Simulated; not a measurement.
# S8Ho4F4, r2SCAN: a self-consistent calculation at fixed positions

Program: an electronic-structure code (development build), plane waves with its own PAW datasets. The cell is a known structure type with other elements put in, at an estimated volume. It was generated, and needn't be a real material.

## Input

Lengths are in Å, energies in eV and positions fractional. Keys for the starting density, mixing and convergence are left out.

```yaml
crystal:
  lattice:
    - [13.25569391, 0.0, 0.0]
    - [0.0, 3.93242382, 0.0]
    - [0.0, 0.0, 6.21395977]
  atoms:
    - { symbol: S, position: [0.4617, 0.25, 0.76] }
    - { symbol: S, position: [0.0383, 0.75, 0.26] }
    - { symbol: S, position: [0.9617, 0.25, 0.74] }
    - { symbol: S, position: [0.5383, 0.75, 0.24] }
    - { symbol: Ho, position: [0.13474, 0.25, 0.49299] }
    - { symbol: Ho, position: [0.36526, 0.75, 0.99299] }
    - { symbol: Ho, position: [0.63474, 0.25, 0.00701] }
    - { symbol: Ho, position: [0.86526, 0.75, 0.50701] }
    - { symbol: F, position: [0.4469, 0.25, 0.389] }
    - { symbol: F, position: [0.0531, 0.75, 0.889] }
    - { symbol: F, position: [0.9469, 0.25, 0.111] }
    - { symbol: F, position: [0.5531, 0.75, 0.611] }
    - { symbol: S, position: [0.2931, 0.25, 0.2313] }
    - { symbol: S, position: [0.2069, 0.75, 0.7313] }
    - { symbol: S, position: [0.7931, 0.25, 0.2687] }
    - { symbol: S, position: [0.7069, 0.75, 0.7687] }
kpoints:
  mp_grid: { grid: [2, 5, 3], shift: [0.5, 0.5, 0.5] }
magnetization:
  spin_polarized: false
scf:
  occupations: { method: fermi_dirac, width: 0.022 }
  lower_state_search: standard
hamiltonian:
  pseudopotentials: { kind: paw }
  xc: r2scan
basis:
  ecutwfc: 500
```

## Result

- Free energy: -55801.8592 eV per cell, -3487.6162 eV per atom (its zero depends on the PAW datasets)
- Energy extrapolated to zero smearing: -55801.8173 eV per cell
- Valence electrons: 160
- k-points at the start of the run: 6
- Spin: not polarised

Electrons near each atom are the smooth valence density's integral over a sphere (radii in Å: S 1.32, Ho 1.40, F 0.96). The spheres may overlap, only waves up to 11 Å⁻¹ are summed, and the values aren't ionic charges.

| Atom | Electrons |
|---|---|
| S 1 | 5.13 |
| S 2 | 5.13 |
| S 3 | 5.13 |
| S 4 | 5.13 |
| Ho 5 | 18.90 |
| Ho 6 | 18.90 |
| Ho 7 | 18.90 |
| Ho 8 | 18.90 |
| F 9 | 6.58 |
| F 10 | 6.58 |
| F 11 | 6.58 |
| F 12 | 6.58 |
| S 13 | 5.28 |
| S 14 | 5.28 |
| S 15 | 5.28 |
| S 16 | 5.28 |

Long-wave Fourier components of the smooth valence density, as its integral over the cell times exp(-iG·r), in electrons:

| h k l | d, Å | Re | Im |
|---|---|---|---|
| 2 0 0 | 6.628 | 12.5 | 0.00 |
| 1 0 1 | 5.626 | -30.3 | 0.00 |
| 1 0 -1 | 5.626 | -30.3 | 0.00 |
| 2 0 1 | 4.533 | 7.88 | 0.00 |
| 2 0 -1 | 4.533 | -7.88 | 0.00 |
| 3 0 1 | 3.601 | 59.7 | 0.00 |
| 3 0 -1 | 3.601 | 59.7 | 0.00 |
| 2 1 0 | 3.382 | -31.4 | 0.00 |
| 2 -1 0 | 3.382 | 31.4 | 0.00 |
| 0 1 1 | 3.323 | -17.1 | 0.00 |
| 0 1 -1 | 3.323 | 17.1 | 0.00 |
| 4 0 0 | 3.314 | -37.8 | 0.00 |
| 1 1 1 | 3.223 | 46.3 | 0.00 |
| 1 1 -1 | 3.223 | 46.3 | 0.00 |

This state isn't known to be the ground state.
